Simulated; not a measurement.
# Sb4Sc4, a composed functional: a self-consistent calculation at fixed positions

Program: an electronic-structure code (development build), plane waves with its own PAW datasets. The cell is strained, with displaced atoms. It was generated, and needn't be a real material.

## Input

Lengths are in Å, energies in eV and positions fractional. Keys for the starting density, mixing and convergence are left out.

```yaml
crystal:
  lattice:
    - [-2.94677, 0.028152, 2.949067]
    - [2.991724, -6.095498, 2.937718]
    - [2.851348, 6.011426, 2.909949]
  atoms:
    - { symbol: Sb, position: [0.980754, 0.268603, 0.763555] }
    - { symbol: Sb, position: [0.990405, 0.757695, 0.231812] }
    - { symbol: Sb, position: [0.496316, 0.240273, 0.252676] }
    - { symbol: Sb, position: [0.578701, 0.751287, 0.753652] }
    - { symbol: Sc, position: [0.982778, 0.012366, 0.00686] }
    - { symbol: Sc, position: [0.987415, 0.511055, 0.503977] }
    - { symbol: Sc, position: [0.467078, 0.001362, 0.507591] }
    - { symbol: Sc, position: [0.489505, 0.49458, 0.990085] }
kpoints:
  mp_grid: { grid: [4, 3, 3], shift: [0.0, 0.5, 0.5] }
magnetization:
  spin_polarized: false
scf:
  occupations: { method: gaussian, width: 0.0143 }
  lower_state_search: "off"
hamiltonian:
  pseudopotentials: { kind: paw }
  xc:
    exchange: { pbe: { weight: 1.0, kappa: 1.13, mu: 0.2761 } }
    correlation: lyp
basis:
  ecutwfc: 420
```

## Result

- Free energy: -34773.4020 eV per cell, -4346.6753 eV per atom (its zero depends on the PAW datasets)
- Energy extrapolated to zero smearing: -34773.4020 eV per cell
- Valence electrons: 104
- k-points at the start of the run: 19
- Spin: not polarised

Electrons near each atom are the smooth valence density's integral over a sphere (radii in Å: Sb 1.40, Sc 1.40). The spheres may overlap, only waves up to 11 Å⁻¹ are summed, and the values aren't ionic charges.

| Atom | Electrons |
|---|---|
| Sb 1 | 13.39 |
| Sb 2 | 13.33 |
| Sb 3 | 13.35 |
| Sb 4 | 13.40 |
| Sc 5 | 9.55 |
| Sc 6 | 9.49 |
| Sc 7 | 9.42 |
| Sc 8 | 9.52 |

Long-wave Fourier components of the smooth valence density, as the integral over the cell of the density times exp(-iG·r), in electrons:

| h k l | d, Å | Re | Im |
|---|---|---|---|
| 0 1 0 | 6.890 | 0.01 | -0.39 |
| 0 0 1 | 6.763 | 2.74 | 0.90 |
| 0 1 -1 | 6.052 | 0.15 | 2.89 |
| 1 0 0 | 4.169 | 1.37 | 6.47 |
| 0 1 1 | 4.133 | -0.26 | -3.70 |
| 0 2 -1 | 3.655 | 0.78 | 0.07 |
| 0 1 -2 | 3.598 | -3.95 | 1.83 |
| 1 -1 0 | 3.578 | 3.28 | -2.45 |
| 1 0 1 | 3.562 | -3.77 | 1.78 |
| 1 1 0 | 3.556 | -5.74 | 0.67 |
| 1 0 -1 | 3.536 | 7.41 | 1.22 |
| 1 -1 1 | 3.455 | -10.5 | 5.45 |
| 0 2 0 | 3.445 | -11.7 | 0.52 |
| 1 1 -1 | 3.412 | -10.8 | 6.47 |

This state isn't known to be the ground state.
